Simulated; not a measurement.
# Pd4Cd4, HSE06: a self-consistent calculation at fixed positions

Program: an electronic-structure code (development build), plane waves with its own PAW datasets. The cell is a known structure type with other elements put in, at an estimated volume. It was generated, and needn't be a real material.

## Input

Lengths are in Å, energies in eV and positions fractional. Keys for the starting density, mixing and convergence are left out.

```yaml
crystal:
  lattice:
    - [3.772167, 0.0, 0.0]
    - [0.0, 3.772167, 0.0]
    - [0.0, 0.0, 11.906174]
  atoms:
    - { symbol: Pd, position: [0.0, 0.0, 0.0] }
    - { symbol: Pd, position: [0.5, 0.0, 0.5] }
    - { symbol: Pd, position: [0.5, 0.5, 0.0] }
    - { symbol: Pd, position: [0.0, 0.5, 0.5] }
    - { symbol: Cd, position: [0.25, 0.25, 0.153] }
    - { symbol: Cd, position: [0.25, 0.25, 0.653] }
    - { symbol: Cd, position: [0.75, 0.75, 0.347] }
    - { symbol: Cd, position: [0.75, 0.75, 0.847] }
kpoints:
  mp_grid: { grid: [3, 3, 1], shift: [0, 0, 0] }
magnetization:
  spin_polarized: false
scf:
  occupations: { method: fermi_dirac, width: 0.1368 }
hamiltonian:
  pseudopotentials: { kind: paw }
  xc: hse06
basis:
  ecutwfc: 420
```

## Result

The hybrid ran on the mesh above. Its free energy and density were then corrected to a 5×5×2 mesh, by adding the change that a PBE run showed between the two meshes.

- Free energy: -60926.4689 eV per cell, -7615.8086 eV per atom (its zero depends on the PAW datasets)
- Valence electrons: 152
- k-points at the start of the run: 3
- Spin: not polarised

Electrons near each atom are the smooth valence density's integral over a sphere (radii in Å: Pd 1.40, Cd 1.40). The spheres may overlap, only waves up to 11 Å⁻¹ are summed, and the values aren't ionic charges.

| Atom | Electrons |
|---|---|
| Pd 1 | 17.76 |
| Pd 2 | 17.76 |
| Pd 3 | 17.76 |
| Pd 4 | 17.76 |
| Cd 5 | 19.11 |
| Cd 6 | 19.11 |
| Cd 7 | 19.11 |
| Cd 8 | 19.11 |

Long-wave Fourier components of the smooth valence density, as its integral over the cell times exp(-iG·r), in electrons:

| h k l | d, Å | Re | Im |
|---|---|---|---|
| 0 0 2 | 5.953 | 39.8 | 0.00 |
| 0 1 2 | 3.186 | -52.5 | 0.00 |
| 0 1 -2 | 3.186 | 52.5 | 0.00 |
| 1 0 2 | 3.186 | -52.5 | 0.00 |
| 1 0 -2 | 3.186 | 52.5 | 0.00 |
| 0 0 4 | 2.977 | 5.40 | 0.00 |
| 1 1 0 | 2.667 | -49.4 | 0.00 |
| 1 -1 0 | 2.667 | 49.4 | 0.00 |
| 1 1 1 | 2.603 | 41.2 | 0.00 |
| 1 1 -1 | 2.603 | 41.2 | 0.00 |
| 1 -1 1 | 2.603 | 41.2 | 0.00 |
| 1 -1 -1 | 2.603 | 41.2 | 0.00 |
| 1 1 2 | 2.434 | 15.7 | 0.00 |
| 1 1 -2 | 2.434 | 15.7 | 0.00 |

This state isn't known to be the ground state.
